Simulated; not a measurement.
# O6Pb2TeMg, revPBE: a self-consistent calculation at fixed positions

Program: an electronic-structure code (development build), plane waves with its own PAW datasets. The cell matches entry 1008899 of the Crystallography Open Database, at 0.987 times its volume per atom.

## Input

Lengths are in Å, energies in eV and positions fractional. Keys for the starting density, mixing and convergence are left out.

```yaml
crystal:
  lattice:
    - [0.0, 3.97477246, 3.97477246]
    - [3.97477246, 0.0, 3.97477246]
    - [3.97477246, 3.97477246, 0.0]
  atoms:
    - { symbol: O, position: [0.7393, 0.2607, 0.2607] }
    - { symbol: O, position: [0.2607, 0.7393, 0.2607] }
    - { symbol: O, position: [0.2607, 0.7393, 0.7393] }
    - { symbol: O, position: [0.7393, 0.2607, 0.7393] }
    - { symbol: O, position: [0.2607, 0.2607, 0.7393] }
    - { symbol: O, position: [0.7393, 0.7393, 0.2607] }
    - { symbol: Pb, position: [0.25, 0.25, 0.25] }
    - { symbol: Pb, position: [0.75, 0.75, 0.75] }
    - { symbol: Te, position: [0.5, 0.5, 0.5] }
    - { symbol: Mg, position: [0.0, 0.0, 0.0] }
kpoints:
  mp_grid: { grid: [4, 4, 4], shift: [0.0, 0.0, 0.0] }
magnetization:
  spin_polarized: false
scf:
  occupations: { method: cold, width: 0.1336 }
  lower_state_search: "off"
hamiltonian:
  pseudopotentials: { kind: paw }
  xc: revpbe
basis:
  ecutwfc: 420
```

## Result

- Free energy: -36157.6171 eV per cell, -3615.7617 eV per atom (its zero depends on the PAW datasets)
- Energy extrapolated to zero smearing: -36157.6171 eV per cell
- Valence electrons: 90
- k-points at the start of the run: 8
- Spin: not polarised

Electrons near each atom are the smooth valence density's integral over a sphere (radii in Å: O 0.95, Pb 1.40, Te 1.40, Mg 1.40). The spheres may overlap, only waves up to 11 Å⁻¹ are summed, and the values aren't ionic charges.

| Atom | Electrons |
|---|---|
| O 1 | 5.77 |
| O 2 | 5.77 |
| O 3 | 5.77 |
| O 4 | 5.77 |
| O 5 | 5.77 |
| O 6 | 5.77 |
| Pb 7 | 11.78 |
| Pb 8 | 11.78 |
| Te 9 | 15.64 |
| Mg 10 | 9.59 |

Long-wave Fourier components of the smooth valence density, as its integral over the cell times exp(-iG·r), in electrons:

| h k l | d, Å | Re | Im |
|---|---|---|---|
| 0 0 1 | 4.590 | -5.93 | 0.00 |
| 0 1 0 | 4.590 | -5.93 | 0.00 |
| 1 0 0 | 4.590 | -5.93 | 0.00 |
| 1 1 1 | 4.590 | -5.93 | 0.00 |
| 0 1 1 | 3.975 | 10.6 | 0.00 |
| 1 0 1 | 3.975 | 10.6 | 0.00 |
| 1 1 0 | 3.975 | 10.6 | 0.00 |
| 0 1 -1 | 2.811 | 20.9 | 0.00 |
| 1 0 -1 | 2.811 | 20.9 | 0.00 |
| 1 1 2 | 2.811 | 20.9 | 0.00 |
| 1 -1 0 | 2.811 | 20.9 | 0.00 |
| 1 2 1 | 2.811 | 20.9 | 0.00 |
| 2 1 1 | 2.811 | 20.9 | 0.00 |
| 0 1 2 | 2.397 | -0.57 | 0.00 |

This state isn't known to be the ground state.
